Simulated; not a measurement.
# TeBr2S2, HSE06: a self-consistent calculation at fixed positions

Program: an electronic-structure code (development build), plane waves with its own PAW datasets. The cell is a known structure type with other elements put in, at an estimated volume. It was generated, and needn't be a real material.

## Input

Lengths are in Å, energies in eV and positions fractional. Keys for the starting density, mixing and convergence are left out.

```yaml
crystal:
  lattice:
    - [0.0, 4.283645, 0.0]
    - [4.283645, 0.0, 0.0]
    - [2.141822, 2.141822, -6.772006]
  atoms:
    - { symbol: Te, position: [0.0, 0.0, 0.0] }
    - { symbol: Br, position: [0.25, 0.75, 0.5] }
    - { symbol: Br, position: [0.75, 0.25, 0.5] }
    - { symbol: S, position: [0.33894, 0.33894, 0.32212] }
    - { symbol: S, position: [0.66106, 0.66106, 0.67788] }
kpoints:
  mp_grid: { grid: [3, 3, 2], shift: [0, 0, 0] }
magnetization:
  spin_polarized: false
scf:
  occupations: { method: cold, width: 0.0133 }
hamiltonian:
  pseudopotentials: { kind: paw }
  xc: hse06
basis:
  ecutwfc: 420
```

## Result

The hybrid ran on the mesh above. Its free energy and density were then corrected to a 5×5×3 mesh, by adding the change that a PBE run showed between the two meshes.

- Free energy: -14349.9372 eV per cell, -2869.9874 eV per atom (its zero depends on the PAW datasets)
- Valence electrons: 42
- k-points at the start of the run: 8
- Spin: not polarised

Electrons near each atom are the smooth valence density's integral over a sphere (radii in Å: Te 1.40, Br 1.40, S 1.32). The spheres may overlap, only waves up to 11 Å⁻¹ are summed, and the values aren't ionic charges.

| Atom | Electrons |
|---|---|
| Te 1 | 13.81 |
| Br 2 | 6.23 |
| Br 3 | 6.23 |
| S 4 | 5.15 |
| S 5 | 5.15 |

Long-wave Fourier components of the smooth valence density, as its integral over the cell times exp(-iG·r), in electrons:

| h k l | d, Å | Re | Im |
|---|---|---|---|
| 0 0 1 | 6.772 | -1.70 | 0.00 |
| 0 1 0 | 4.084 | 7.70 | 0.00 |
| 0 1 1 | 4.084 | 7.70 | 0.00 |
| 1 0 0 | 4.084 | 7.70 | 0.00 |
| 1 0 1 | 4.084 | 7.70 | 0.00 |
| 0 0 2 | 3.386 | 13.3 | 0.00 |
| 0 1 2 | 3.107 | 14.8 | 0.00 |
| 0 1 -1 | 3.107 | 14.8 | 0.00 |
| 1 0 2 | 3.107 | 14.8 | 0.00 |
| 1 0 -1 | 3.107 | 14.8 | 0.00 |
| 1 -1 0 | 3.029 | 8.87 | 0.00 |
| 1 1 1 | 3.029 | 8.87 | 0.00 |
| 1 1 2 | 2.765 | 11.4 | 0.00 |
| 1 -1 1 | 2.765 | 11.4 | 0.00 |

This state isn't known to be the ground state.
